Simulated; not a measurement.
# Br3Sn2Cs2, LDA with spin-orbit coupling: a self-consistent calculation at fixed positions

Program: an electronic-structure code (development build), plane waves with its own PAW datasets. The cell is a known structure type with other elements put in, at an estimated volume. It was generated, and needn't be a real material.

## Input

Lengths are in Å, energies in eV and positions fractional. Keys for the starting density, mixing and convergence are left out.

```yaml
crystal:
  lattice:
    - [3.466597, 6.004321, 0.0]
    - [-3.466597, 6.004321, 0.0]
    - [0.0, -4.002877, 5.734376]
  atoms:
    - { symbol: Br, position: [0.0, 0.0, 0.5] }
    - { symbol: Br, position: [0.5, 0.0, 0.5] }
    - { symbol: Br, position: [0.0, 0.5, 0.5] }
    - { symbol: Sn, position: [0.2351, 0.2351, 0.7053] }
    - { symbol: Sn, position: [0.7649, 0.7649, 0.2947] }
    - { symbol: Cs, position: [0.0, 0.0, 0.0] }
    - { symbol: Cs, position: [0.5, 0.5, 0.5] }
kpoints:
  mp_grid: { grid: [3, 3, 3], shift: [0.0, 0.0, 0.5] }
magnetization:
  noncollinear: true
  spin_orbit: true
scf:
  occupations: { method: fermi_dirac }
hamiltonian:
  pseudopotentials: { kind: paw_fr }
  xc: lda
basis:
  ecutwfc: 420
```

## Result

- Free energy: -30861.6112 eV per cell, -4408.8016 eV per atom (its zero depends on the PAW datasets)
- Energy extrapolated to zero smearing: -30861.5427 eV per cell
- Valence electrons: 67
- k-points at the start of the run: 6
- Spin: spinor wavefunctions, with every site's spin moment under 0.01 μB

Electrons near each atom are the smooth valence density's integral over a sphere (radii in Å: Br 1.40, Sn 1.40, Cs 1.40). The spheres may overlap, only waves up to 11 Å⁻¹ are summed, and the values aren't ionic charges.

| Atom | Electrons |
|---|---|
| Br 1 | 6.51 |
| Br 2 | 6.51 |
| Br 3 | 6.51 |
| Sn 4 | 12.82 |
| Sn 5 | 12.82 |
| Cs 6 | 6.68 |
| Cs 7 | 6.69 |

Long-wave Fourier components of the smooth valence density, as its integral over the cell times exp(-iG·r), in electrons:

| h k l | d, Å | Re | Im |
|---|---|---|---|
| 0 0 1 | 5.734 | -22.6 | 0.00 |
| 0 1 0 | 5.669 | 7.51 | 0.00 |
| 1 0 0 | 5.669 | 7.51 | 0.00 |
| 1 1 -1 | 5.669 | 7.51 | 0.00 |
| 0 1 -1 | 4.923 | -15.6 | 0.00 |
| 1 0 -1 | 4.923 | -15.6 | 0.00 |
| 1 1 0 | 4.923 | -15.6 | 0.00 |
| 0 1 1 | 3.496 | 21.2 | 0.00 |
| 1 0 1 | 3.496 | 21.2 | 0.00 |
| 1 1 -2 | 3.496 | 21.2 | 0.00 |
| 1 2 -1 | 3.467 | 22.4 | 0.00 |
| 1 -1 0 | 3.467 | 22.4 | 0.00 |
| 2 1 -1 | 3.467 | 22.4 | 0.00 |
| 0 1 -2 | 2.985 | 9.94 | 0.00 |

This state isn't known to be the ground state.
